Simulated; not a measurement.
# SeH2, PBE: a self-consistent calculation at fixed positions

Program: an electronic-structure code (development build), plane waves with its own PAW datasets. The system is an isolated atom, molecule or cluster in a periodic box.

## Input

Lengths are in Å, energies in eV and positions fractional. Keys for the starting density, mixing and convergence are left out.

```yaml
crystal:
  lattice:
    - [8.931775, 0.0, 0.0]
    - [0.0, 9.450445, 0.0]
    - [0.0, 0.0, 10.336243]
  atoms:
    - { symbol: Se, position: [0.480952363, 0.564397407, 0.505309114] }
    - { symbol: H, position: [0.460898096, 0.435602593, 0.601727825] }
    - { symbol: H, position: [0.539101904, 0.469463068, 0.398272175] }
kpoints:
  mp_grid: { grid: [1, 1, 1], shift: [0.0, 0.0, 0.0] }
magnetization:
  spin_polarized: false
scf:
  occupations: { method: fixed }
  lower_state_search: "off"
hamiltonian:
  pseudopotentials: { kind: paw }
  xc: pbe
basis:
  ecutwfc: 420
```

## Result

- Free energy: -5500.5616 eV per cell, -1833.5205 eV per atom (its zero depends on the PAW datasets)
- Valence electrons: 18
- k-points at the start of the run: 1
- Spin: not polarised

Electrons near each atom are the smooth valence density's integral over a sphere (radii in Å: Se 1.40, H 0.66). The spheres may overlap, only waves up to 11 Å⁻¹ are summed, and the values aren't ionic charges.

| Atom | Electrons |
|---|---|
| Se 1 | 15.12 |
| H 2 | 0.62 |
| H 3 | 0.66 |

Long-wave Fourier components of the smooth valence density, as its integral over the cell times exp(-iG·r), in electrons:

| h k l | d, Å | Re | Im |
|---|---|---|---|
| 0 0 1 | 10.336 | -17.0 | 0.52 |
| 0 1 0 | 9.450 | -15.9 | 5.52 |
| 1 0 0 | 8.932 | -16.8 | -1.81 |
| 0 1 1 | 6.975 | 14.9 | -5.84 |
| 0 1 -1 | 6.975 | 15.1 | -4.99 |
| 1 0 1 | 6.758 | 16.1 | 1.26 |
| 1 0 -1 | 6.758 | 15.7 | 2.25 |
| 1 1 0 | 6.491 | 15.5 | -3.61 |
| 1 -1 0 | 6.491 | 14.2 | 6.79 |
| 1 1 1 | 5.497 | -14.8 | 3.90 |
| 1 1 -1 | 5.497 | -14.6 | 3.23 |
| 1 -1 1 | 5.497 | -13.8 | -6.18 |
| 1 -1 -1 | 5.497 | -13.1 | -7.11 |
| 0 0 2 | 5.168 | 14.4 | -0.93 |

This state isn't known to be the ground state.
